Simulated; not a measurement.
# HgN2Ba2, PBE: a self-consistent calculation at fixed positions

Program: an electronic-structure code (development build), plane waves with its own PAW datasets. The cell is a known structure type with other elements put in, at an estimated volume. It was generated, and needn't be a real material.

## Input

Lengths are in Å, energies in eV and positions fractional. Keys for the starting density, mixing and convergence are left out.

```yaml
crystal:
  lattice:
    - [4.420677, 4.480547, 0.0]
    - [4.420677, -4.480547, 0.0]
    - [0.0, 0.0, -4.28044]
  atoms:
    - { symbol: Hg, position: [0.0, 0.0, 0.0] }
    - { symbol: "N", position: [0.25, 0.75, 0.0] }
    - { symbol: "N", position: [0.75, 0.25, 0.0] }
    - { symbol: Ba, position: [0.226, 0.226, 0.5] }
    - { symbol: Ba, position: [0.774, 0.774, 0.5] }
kpoints:
  mp_grid: { grid: [3, 3, 4], shift: [0.0, 0.0, 0.0] }
magnetization:
  spin_polarized: false
scf:
  occupations: { method: fermi_dirac }
  lower_state_search: "off"
hamiltonian:
  pseudopotentials: { kind: paw }
  xc: pbe
basis:
  ecutwfc: 420
```

## Result

- Free energy: -26474.9479 eV per cell, -5294.9896 eV per atom (its zero depends on the PAW datasets)
- Energy extrapolated to zero smearing: -26474.9111 eV per cell
- Valence electrons: 50
- k-points at the start of the run: 12
- Spin: not polarised

Electrons near each atom are the smooth valence density's integral over a sphere (radii in Å: Hg 1.40, N 1.02, Ba 1.40). The spheres may overlap, only waves up to 11 Å⁻¹ are summed, and the values aren't ionic charges.

| Atom | Electrons |
|---|---|
| Hg 1 | 18.88 |
| N 2 | 4.36 |
| N 3 | 4.36 |
| Ba 4 | 7.36 |
| Ba 5 | 7.36 |

Long-wave Fourier components of the smooth valence density, as its integral over the cell times exp(-iG·r), in electrons:

| h k l | d, Å | Re | Im |
|---|---|---|---|
| 0 1 0 | 6.294 | 20.0 | 0.00 |
| 1 0 0 | 6.294 | 20.0 | 0.00 |
| 1 -1 0 | 4.481 | 18.5 | 0.00 |
| 1 1 0 | 4.421 | 13.8 | 0.00 |
| 0 0 1 | 4.280 | 13.3 | 0.00 |
| 0 1 1 | 3.539 | 12.7 | 0.00 |
| 0 1 -1 | 3.539 | 12.7 | 0.00 |
| 1 0 1 | 3.539 | 12.7 | 0.00 |
| 1 0 -1 | 3.539 | 12.7 | 0.00 |
| 0 2 0 | 3.147 | -1.29 | 0.00 |
| 2 0 0 | 3.147 | -1.29 | 0.00 |
| 1 -1 1 | 3.095 | -1.46 | 0.00 |
| 1 -1 -1 | 3.095 | -1.46 | 0.00 |
| 1 1 1 | 3.075 | 26.2 | 0.00 |

This state isn't known to be the ground state.
